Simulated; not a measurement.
# SnSe4Cu2Gd, PBE: a self-consistent calculation at fixed positions

Program: an electronic-structure code (development build), plane waves with its own PAW datasets. The cell is a known structure type with other elements put in, then strained and with its atoms displaced. It was generated, and needn't be a real material.

## Input

Lengths are in Å, energies in eV and positions fractional. Keys for the starting density, mixing and convergence are left out.

```yaml
crystal:
  lattice:
    - [0.006137, 5.814534, -0.033611]
    - [6.049817, 0.006137, -0.016658]
    - [3.044292, 2.943256, -5.579581]
  atoms:
    - { symbol: Sn, position: [0.454394, 0.446863, 0.057275] }
    - { symbol: Se, position: [0.4207, 0.431707, 0.700277] }
    - { symbol: Se, position: [0.634893, 0.114769, 0.274041] }
    - { symbol: Se, position: [0.888375, 0.894655, 0.700107] }
    - { symbol: Se, position: [0.149188, 0.64863, 0.219652] }
    - { symbol: Cu, position: [0.748693, 0.284917, 0.541583] }
    - { symbol: Cu, position: [0.270885, 0.800355, 0.483197] }
    - { symbol: Gd, position: [0.027173, 0.011181, 0.999482] }
kpoints:
  mp_grid: { grid: [4, 4, 3], shift: [0.5, 0.5, 0.0] }
magnetization:
  spin_polarized: false
scf:
  occupations: { method: fermi_dirac }
  lower_state_search: "off"
hamiltonian:
  pseudopotentials: { kind: paw }
  xc: pbe
basis:
  ecutwfc: 420
```

## Result

- Free energy: -50478.5862 eV per cell, -6309.8233 eV per atom (its zero depends on the PAW datasets)
- Energy extrapolated to zero smearing: -50478.1322 eV per cell
- Valence electrons: 134
- k-points at the start of the run: 24
- Spin: not polarised

Electrons near each atom are the smooth valence density's integral over a sphere (radii in Å: Sn 1.40, Se 1.40, Cu 1.40, Gd 1.40). The spheres may overlap, only waves up to 11 Å⁻¹ are summed, and the values aren't ionic charges.

| Atom | Electrons |
|---|---|
| Sn 1 | 12.37 |
| Se 2 | 15.30 |
| Se 3 | 15.26 |
| Se 4 | 15.09 |
| Se 5 | 15.43 |
| Cu 6 | 18.62 |
| Cu 7 | 18.60 |
| Gd 8 | 16.14 |

Long-wave Fourier components of the smooth valence density, as its integral over the cell times exp(-iG·r), in electrons:

| h k l | d, Å | Re | Im |
|---|---|---|---|
| 0 0 1 | 5.554 | -16.6 | -2.20 |
| 0 1 1 | 5.326 | 4.28 | -3.41 |
| 0 1 0 | 5.300 | 6.09 | -0.35 |
| 1 0 1 | 5.176 | -0.22 | -5.96 |
| 1 0 0 | 5.127 | -1.37 | -3.90 |
| 1 1 1 | 4.196 | -6.80 | 12.0 |
| 1 -1 0 | 4.188 | -8.74 | -5.49 |
| 1 1 2 | 3.368 | 48.3 | -62.7 |
| 1 -1 1 | 3.351 | 42.0 | 43.8 |
| 1 -1 -1 | 3.337 | 40.4 | -35.7 |
| 1 1 0 | 3.328 | 59.6 | 36.1 |
| 0 1 2 | 3.166 | 0.91 | 8.99 |
| 0 1 -1 | 3.150 | -3.74 | 0.36 |
| 1 0 2 | 3.140 | 9.02 | -5.29 |

This state isn't known to be the ground state.
